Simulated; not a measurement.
# Se2, PBE: a self-consistent calculation at fixed positions

Program: an electronic-structure code (development build), plane waves with its own PAW datasets. The system is an isolated atom, molecule or cluster in a periodic box.

## Input

Lengths are in Å, energies in eV and positions fractional. Keys for the starting density, mixing and convergence are left out.

```yaml
crystal:
  lattice:
    - [7.518648, 0.0, 0.0]
    - [0.0, 9.63412, 0.0]
    - [0.0, 0.0, 10.647308]
  atoms:
    - { symbol: Se, position: [0.073853, 0.799514, 0.676499] }
    - { symbol: Se, position: [0.981657, 0.961955, 0.536613] }
kpoints:
  mp_grid: { grid: [1, 1, 1], shift: [0.0, 0.0, 0.0] }
magnetization:
  spin_polarized: false
scf:
  occupations: { method: fermi_dirac }
  lower_state_search: "off"
hamiltonian:
  pseudopotentials: { kind: paw }
  xc: pbe
basis:
  ecutwfc: 420
```

## Result

- Free energy: -10936.6664 eV per cell, -5468.3332 eV per atom (its zero depends on the PAW datasets)
- Energy extrapolated to zero smearing: -10936.5277 eV per cell
- Valence electrons: 32
- k-points at the start of the run: 1
- Spin: not polarised

Electrons near each atom are the smooth valence density's integral over a sphere (radii in Å: Se 1.40). The spheres may overlap, only waves up to 11 Å⁻¹ are summed, and the values aren't ionic charges.

| Atom | Electrons |
|---|---|
| Se 1 | 14.79 |
| Se 2 | 14.79 |

Long-wave Fourier components of the smooth valence density, as its integral over the cell times exp(-iG·r), in electrons:

| h k l | d, Å | Re | Im |
|---|---|---|---|
| 0 0 1 | 10.647 | -21.9 | 17.3 |
| 0 1 0 | 9.634 | 19.5 | 18.2 |
| 1 0 0 | 7.519 | 28.0 | -4.93 |
| 0 1 1 | 7.144 | -29.2 | -2.34 |
| 0 1 -1 | 7.144 | -2.61 | -17.1 |
| 1 0 1 | 6.142 | -14.2 | 16.0 |
| 1 0 -1 | 6.142 | -24.9 | -13.4 |
| 1 1 0 | 5.927 | 23.2 | 15.1 |
| 1 -1 0 | 5.927 | 12.0 | -15.9 |
| 0 0 2 | 5.324 | 4.07 | -17.3 |
| 1 1 1 | 5.179 | -26.7 | 2.53 |
| 1 1 -1 | 5.179 | -6.97 | -20.6 |
| 1 -1 1 | 5.179 | 0.20 | 9.06 |
| 1 -1 -1 | 5.179 | -24.9 | 6.46 |

This state isn't known to be the ground state.
